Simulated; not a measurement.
# Sc2Mn2V2F8, PBEsol: a self-consistent calculation at fixed positions

Program: an electronic-structure code (development build), plane waves with its own PAW datasets. The cell is a known structure type with other elements put in, then strained and with its atoms displaced. It was generated, and needn't be a real material.

## Input

Lengths are in Å, energies in eV and positions fractional. Keys for the starting density, mixing and convergence are left out.

```yaml
crystal:
  lattice:
    - [3.114263, 4.728939, -0.017408]
    - [3.226394, -4.802874, 0.026131]
    - [-0.009629, 0.031691, -7.001112]
  atoms:
    - { symbol: Sc, position: [0.64307, 0.321081, 0.753258] }
    - { symbol: Sc, position: [0.306165, 0.661275, 0.259709] }
    - { symbol: Mn, position: [0.993463, 0.004821, 0.009407] }
    - { symbol: Mn, position: [0.000868, 1.2e-05, 0.500827] }
    - { symbol: V, position: [0.335605, 0.650358, 0.761273] }
    - { symbol: V, position: [0.653295, 0.363325, 0.24878] }
    - { symbol: F, position: [0.721692, 0.757795, 0.75494] }
    - { symbol: F, position: [0.266293, 0.248532, 0.233539] }
    - { symbol: F, position: [0.767345, 0.754349, 0.266] }
    - { symbol: F, position: [0.257128, 0.285845, 0.774042] }
    - { symbol: F, position: [0.246428, 0.749305, 0.968985] }
    - { symbol: F, position: [0.746658, 0.251738, 0.478694] }
    - { symbol: F, position: [0.755745, 0.27911, 0.043328] }
    - { symbol: F, position: [0.241887, 0.764209, 0.535407] }
kpoints:
  mp_grid: { grid: [4, 4, 3], shift: [0.5, 0.5, 0.0] }
magnetization:
  spin_polarized: false
scf:
  occupations: { method: fermi_dirac }
  lower_state_search: "off"
hamiltonian:
  pseudopotentials: { kind: paw }
  xc: pbesol
basis:
  ecutwfc: 420
```

## Result

- Free energy: -24125.7840 eV per cell, -1723.2703 eV per atom (its zero depends on the PAW datasets)
- Energy extrapolated to zero smearing: -24125.2470 eV per cell
- Valence electrons: 134
- k-points at the start of the run: 24
- Spin: not polarised

Electrons near each atom are the smooth valence density's integral over a sphere (radii in Å: Sc 1.40, Mn 1.40, V 1.40, F 0.96). The spheres may overlap, only waves up to 11 Å⁻¹ are summed, and the values aren't ionic charges.

| Atom | Electrons |
|---|---|
| Sc 1 | 9.58 |
| Sc 2 | 9.51 |
| Mn 3 | 13.89 |
| Mn 4 | 13.88 |
| V 5 | 13.20 |
| V 6 | 13.14 |
| F 7 | 6.65 |
| F 8 | 6.67 |
| F 9 | 6.65 |
| F 10 | 6.70 |
| F 11 | 6.79 |
| F 12 | 6.72 |
| F 13 | 6.80 |
| F 14 | 6.73 |

Long-wave Fourier components of the smooth valence density, as its integral over the cell times exp(-iG·r), in electrons:

| h k l | d, Å | Re | Im |
|---|---|---|---|
| 0 0 1 | 7.001 | 1.54 | -0.70 |
| 0 1 0 | 5.336 | 2.56 | -0.02 |
| 1 0 0 | 5.222 | 5.01 | -1.36 |
| 1 -1 0 | 4.765 | 9.82 | -1.38 |
| 0 1 -1 | 4.259 | 5.05 | -1.98 |
| 0 1 1 | 4.229 | -9.15 | -2.01 |
| 1 0 1 | 4.191 | 7.86 | -5.15 |
| 1 0 -1 | 4.180 | -8.67 | 2.03 |
| 1 -1 1 | 3.956 | -8.06 | 0.20 |
| 1 -1 -1 | 3.923 | 10.3 | 2.23 |
| 0 0 2 | 3.500 | -11.5 | 1.16 |
| 1 1 0 | 3.170 | 51.5 | 3.53 |
| 0 1 -2 | 2.937 | 40.3 | 1.86 |
| 0 1 2 | 2.917 | 33.2 | -3.02 |

This state isn't known to be the ground state.
